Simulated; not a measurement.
# Ag, PBE: a self-consistent calculation at fixed positions

Program: an electronic-structure code (development build), plane waves with its own PAW datasets. The system is an isolated atom, molecule or cluster in a periodic box.

## Input

Lengths are in Å, energies in eV and positions fractional. Keys for the starting density, mixing and convergence are left out.

```yaml
crystal:
  lattice:
    - [9.714629, 0.0, 0.0]
    - [0.0, 11.509335, 0.0]
    - [0.0, 0.0, 9.298155]
  atoms:
    - { symbol: Ag, position: [0.410911, 0.880114, 0.743928] }
kpoints:
  mp_grid: { grid: [1, 1, 1], shift: [0.0, 0.0, 0.0] }
magnetization:
  spin_polarized: false
scf:
  occupations: { method: fermi_dirac }
  lower_state_search: "off"
hamiltonian:
  pseudopotentials: { kind: paw }
  xc: pbe
basis:
  ecutwfc: 420
```

## Result

- Free energy: -7587.9808 eV per cell, -7587.9808 eV per atom (its zero depends on the PAW datasets)
- Energy extrapolated to zero smearing: -7587.9115 eV per cell
- Valence electrons: 19
- k-points at the start of the run: 1
- Spin: not polarised

Electrons near each atom are the smooth valence density's integral over a sphere (radii in Å: Ag 1.40). The spheres may overlap, only waves up to 11 Å⁻¹ are summed, and the values aren't ionic charges.

| Atom | Electrons |
|---|---|
| Ag 1 | 17.79 |

Long-wave Fourier components of the smooth valence density, as its integral over the cell times exp(-iG·r), in electrons:

| h k l | d, Å | Re | Im |
|---|---|---|---|
| 0 1 0 | 11.509 | 13.4 | 12.6 |
| 1 0 0 | 9.715 | -15.4 | -9.64 |
| 0 0 1 | 9.298 | -0.69 | 18.1 |
| 1 1 0 | 7.424 | -4.49 | -17.0 |
| 1 -1 0 | 7.424 | -17.3 | 3.38 |
| 0 1 1 | 7.233 | -12.5 | 12.3 |
| 0 1 -1 | 7.233 | 11.5 | -13.2 |
| 1 0 1 | 6.717 | 9.75 | -14.3 |
| 1 0 -1 | 6.717 | -8.63 | 15.0 |
| 1 1 1 | 5.801 | 16.4 | -3.66 |
| 1 1 -1 | 5.801 | -16.1 | 4.90 |
| 1 -1 1 | 5.801 | -2.60 | -16.6 |
| 1 -1 -1 | 5.801 | 3.86 | 16.4 |
| 0 2 0 | 5.755 | 1.08 | 16.8 |

This state isn't known to be the ground state.
